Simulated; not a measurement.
# BaIrP3, r2SCAN: a self-consistent calculation at fixed positions

Program: an electronic-structure code (development build), plane waves with its own PAW datasets. The cell is a known structure type with other elements put in, at an estimated volume. It was generated, and needn't be a real material.

## Input

Lengths are in Å, energies in eV and positions fractional. Keys for the starting density, mixing and convergence are left out.

```yaml
crystal:
  lattice:
    - [4.522475, 0.0, 0.0]
    - [0.0, 4.522475, 0.0]
    - [0.0, 0.0, 4.522475]
  atoms:
    - { symbol: Ba, position: [0.5, 0.5, 0.5] }
    - { symbol: Ir, position: [0.0, 0.0, 0.0] }
    - { symbol: P, position: [0.0, 0.5, 0.0] }
    - { symbol: P, position: [0.5, 0.0, 0.0] }
    - { symbol: P, position: [0.0, 0.0, 0.5] }
kpoints:
  mp_grid: { grid: [4, 4, 4], shift: [0.5, 0.5, 0.5] }
magnetization:
  spin_polarized: false
scf:
  occupations: { method: fermi_dirac, width: 0.1427 }
  lower_state_search: "off"
hamiltonian:
  pseudopotentials: { kind: paw }
  xc: r2scan
basis:
  ecutwfc: 500
```

## Result

- Free energy: -20190.2296 eV per cell, -4038.0459 eV per atom (its zero depends on the PAW datasets)
- Energy extrapolated to zero smearing: -20190.0670 eV per cell
- Valence electrons: 42
- k-points at the start of the run: 4
- Spin: not polarised

Electrons near each atom are the smooth valence density's integral over a sphere (radii in Å: Ba 1.40, Ir 1.40, P 1.39). The spheres may overlap, only waves up to 11 Å⁻¹ are summed, and the values aren't ionic charges.

| Atom | Electrons |
|---|---|
| Ba 1 | 7.49 |
| Ir 2 | 16.79 |
| P 3 | 4.89 |
| P 4 | 4.89 |
| P 5 | 4.89 |

Long-wave Fourier components of the smooth valence density, as its integral over the cell times exp(-iG·r), in electrons:

| h k l | d, Å | Re | Im |
|---|---|---|---|
| 0 0 1 | 4.522 | 10.4 | 0.00 |
| 0 1 0 | 4.522 | 10.4 | 0.00 |
| 1 0 0 | 4.522 | 10.4 | 0.00 |
| 0 1 1 | 3.198 | 12.3 | 0.00 |
| 0 1 -1 | 3.198 | 12.3 | 0.00 |
| 1 0 1 | 3.198 | 12.3 | 0.00 |
| 1 0 -1 | 3.198 | 12.3 | 0.00 |
| 1 1 0 | 3.198 | 12.3 | 0.00 |
| 1 -1 0 | 3.198 | 12.3 | 0.00 |
| 1 1 1 | 2.611 | 2.40 | 0.00 |
| 1 1 -1 | 2.611 | 2.40 | 0.00 |
| 1 -1 1 | 2.611 | 2.40 | 0.00 |
| 1 -1 -1 | 2.611 | 2.40 | 0.00 |
| 0 0 2 | 2.261 | 10.7 | 0.00 |

This state isn't known to be the ground state.
